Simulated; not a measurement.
# RbBi4As3, PBE: a self-consistent calculation at fixed positions

Program: an electronic-structure code (development build), plane waves with its own PAW datasets. The cell is a known structure type with other elements put in, then strained and with its atoms displaced. It was generated, and needn't be a real material.

## Input

Lengths are in Å, energies in eV and positions fractional. Keys for the starting density, mixing and convergence are left out.

```yaml
crystal:
  lattice:
    - [4.741622, -0.104598, -0.033755]
    - [-0.104598, 4.702988, 0.006659]
    - [-0.083792, 0.01653, 12.273215]
  atoms:
    - { symbol: Rb, position: [0.994215, 0.009452, 0.511207] }
    - { symbol: Bi, position: [0.015251, 0.490811, 0.148347] }
    - { symbol: Bi, position: [0.478839, 0.027838, 0.172064] }
    - { symbol: Bi, position: [0.982237, 0.524714, 0.828454] }
    - { symbol: Bi, position: [0.538783, 0.9814, 0.844925] }
    - { symbol: As, position: [0.490537, 0.513532, 0.301776] }
    - { symbol: As, position: [0.494617, 0.517087, 0.71279] }
    - { symbol: As, position: [0.949443, 0.950939, 0.984721] }
kpoints:
  mp_grid: { grid: [4, 4, 2], shift: [0.5, 0.0, 0.5] }
magnetization:
  spin_polarized: false
scf:
  occupations: { method: fermi_dirac }
  lower_state_search: "off"
hamiltonian:
  pseudopotentials: { kind: paw }
  xc: pbe
basis:
  ecutwfc: 420
```

## Result

- Free energy: -67419.8783 eV per cell, -8427.4848 eV per atom (its zero depends on the PAW datasets)
- Energy extrapolated to zero smearing: -67419.8095 eV per cell
- Valence electrons: 114
- k-points at the start of the run: 16
- Spin: not polarised

Electrons near each atom are the smooth valence density's integral over a sphere (radii in Å: Rb 1.40, Bi 1.40, As 1.40). The spheres may overlap, only waves up to 11 Å⁻¹ are summed, and the values aren't ionic charges.

| Atom | Electrons |
|---|---|
| Rb 1 | 7.42 |
| Bi 2 | 12.80 |
| Bi 3 | 12.82 |
| Bi 4 | 12.92 |
| Bi 5 | 12.93 |
| As 6 | 13.89 |
| As 7 | 14.04 |
| As 8 | 14.00 |

Long-wave Fourier components of the smooth valence density, as its integral over the cell times exp(-iG·r), in electrons:

| h k l | d, Å | Re | Im |
|---|---|---|---|
| 0 0 1 | 12.272 | 28.2 | 2.67 |
| 0 0 2 | 6.136 | -24.8 | 3.35 |
| 1 0 0 | 4.738 | -6.67 | 4.37 |
| 0 1 0 | 4.699 | -6.98 | 6.29 |
| 1 0 -1 | 4.441 | 19.1 | 1.86 |
| 1 0 1 | 4.399 | 7.06 | 7.39 |
| 0 1 1 | 4.392 | 6.74 | 3.59 |
| 0 1 -1 | 4.385 | 17.3 | 3.59 |
| 0 0 3 | 4.091 | -16.6 | 0.96 |
| 1 0 -2 | 3.775 | 41.4 | 6.46 |
| 0 1 2 | 3.735 | 29.3 | 2.92 |
| 0 1 -2 | 3.727 | 39.0 | -0.73 |
| 1 0 2 | 3.725 | 30.3 | 1.74 |
| 1 -1 0 | 3.413 | 2.82 | 3.11 |

This state isn't known to be the ground state.
